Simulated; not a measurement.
# Ni3Ta, PBE: a self-consistent calculation at fixed positions

Program: an electronic-structure code (development build), plane waves with its own PAW datasets. The cell matches entry 1522612 of the Crystallography Open Database, at 0.990 times its volume per atom.

## Input

Lengths are in Å, energies in eV and positions fractional. Keys for the starting density, mixing and convergence are left out.

```yaml
crystal:
  lattice:
    - [0.0, 3.614357, 0.0]
    - [3.614357, 0.0, 0.0]
    - [1.807179, 1.807179, -3.714507]
  atoms:
    - { symbol: Ni, position: [0.75, 0.25, 0.5] }
    - { symbol: Ni, position: [0.25, 0.75, 0.5] }
    - { symbol: Ta, position: [0.0, 0.0, 0.0] }
    - { symbol: Ni, position: [0.5, 0.5, 0.0] }
kpoints:
  mp_grid: { grid: [6, 6, 5], shift: [0.0, 0.0, 0.0] }
magnetization:
  spin_polarized: false
scf:
  occupations: { method: methfessel_paxton, width: 0.0305 }
  lower_state_search: "off"
hamiltonian:
  pseudopotentials: { kind: paw }
  xc: pbe
basis:
  ecutwfc: 420
```

## Result

- Free energy: -27452.8527 eV per cell, -6863.2132 eV per atom (its zero depends on the PAW datasets)
- Energy extrapolated to zero smearing: -27452.8526 eV per cell
- Valence electrons: 67
- k-points at the start of the run: 55
- Spin: not polarised

Electrons near each atom are the smooth valence density's integral over a sphere (radii in Å: Ni 1.38, Ta 1.40). The spheres may overlap, only waves up to 11 Å⁻¹ are summed, and the values aren't ionic charges.

| Atom | Electrons |
|---|---|
| Ni 1 | 18.10 |
| Ni 2 | 18.10 |
| Ta 3 | 11.53 |
| Ni 4 | 18.13 |

Long-wave Fourier components of the smooth valence density, as its integral over the cell times exp(-iG·r), in electrons:

| h k l | d, Å | Re | Im |
|---|---|---|---|
| 0 0 1 | 3.715 | -6.78 | 0.00 |
| 0 1 0 | 3.250 | -6.99 | 0.00 |
| 1 0 0 | 3.250 | -6.99 | 0.00 |
| 0 1 1 | 3.250 | -6.99 | 0.00 |
| 1 0 1 | 3.250 | -6.99 | 0.00 |
| 1 -1 0 | 2.556 | -7.20 | 0.00 |
| 1 1 1 | 2.556 | -7.20 | 0.00 |
| 1 1 0 | 2.106 | 36.4 | 0.00 |
| 1 1 2 | 2.106 | 36.4 | 0.00 |
| 1 -1 1 | 2.106 | 36.4 | 0.00 |
| 1 -1 -1 | 2.106 | 36.4 | 0.00 |
| 0 1 -1 | 2.043 | -7.05 | 0.00 |
| 1 0 -1 | 2.043 | -7.05 | 0.00 |
| 0 1 2 | 2.043 | -7.05 | 0.00 |

This state isn't known to be the ground state.
